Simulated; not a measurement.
# ThIn3, HSE06: a self-consistent calculation at fixed positions

Program: an electronic-structure code (development build), plane waves with its own PAW datasets. The cell is strained, with displaced atoms. It was generated, and needn't be a real material.

## Input

Lengths are in Å, energies in eV and positions fractional. Keys for the starting density, mixing and convergence are left out.

```yaml
crystal:
  lattice:
    - [4.848355, 0.122861, -0.026174]
    - [0.122861, 4.859158, 0.13038]
    - [-0.026174, 0.13038, 5.05276]
  atoms:
    - { symbol: Th, position: [0.02121, 0.025459, 0.047625] }
    - { symbol: In, position: [0.871093, 0.454923, 0.534375] }
    - { symbol: In, position: [0.581756, 0.93356, 0.514329] }
    - { symbol: In, position: [0.540985, 0.492639, 0.967822] }
kpoints:
  mp_grid: { grid: [3, 3, 2], shift: [0, 0, 0] }
magnetization:
  spin_polarized: false
scf:
  occupations: { method: fermi_dirac, width: 0.0391 }
hamiltonian:
  pseudopotentials: { kind: paw }
  xc: hse06
basis:
  ecutwfc: 420
```

## Result

The hybrid ran on the mesh above. Its free energy and density were then corrected to a 4×4×4 mesh, by adding the change that a PBE run showed between the two meshes.

- Free energy: -30041.2580 eV per cell, -7510.3145 eV per atom (its zero depends on the PAW datasets)
- Valence electrons: 51
- k-points at the start of the run: 10
- Spin: not polarised

Electrons near each atom are the smooth valence density's integral over a sphere (radii in Å: Th 1.40, In 1.40). The spheres may overlap, only waves up to 11 Å⁻¹ are summed, and the values aren't ionic charges.

| Atom | Electrons |
|---|---|
| Th 1 | 8.38 |
| In 2 | 11.56 |
| In 3 | 11.53 |
| In 4 | 11.51 |

Long-wave Fourier components of the smooth valence density, as its integral over the cell times exp(-iG·r), in electrons:

| h k l | d, Å | Re | Im |
|---|---|---|---|
| 0 0 1 | 5.047 | -3.09 | 3.00 |
| 0 1 0 | 4.849 | -3.51 | -0.41 |
| 1 0 0 | 4.843 | -4.54 | 14.1 |
| 0 1 1 | 3.593 | -3.51 | -6.64 |
| 1 1 0 | 3.518 | 0.58 | -9.98 |
| 1 0 -1 | 3.517 | 0.45 | -6.18 |
| 1 0 1 | 3.473 | -4.19 | -11.0 |
| 0 1 -1 | 3.408 | -3.71 | 1.85 |
| 1 -1 0 | 3.343 | 0.22 | 0.23 |
| 1 1 1 | 2.926 | 22.3 | 2.32 |
| 1 1 -1 | 2.847 | 18.9 | 4.00 |
| 1 -1 -1 | 2.847 | 19.4 | -2.91 |
| 1 -1 1 | 2.731 | 19.8 | -5.27 |
| 0 0 2 | 2.524 | 19.9 | -2.64 |

This state isn't known to be the ground state.
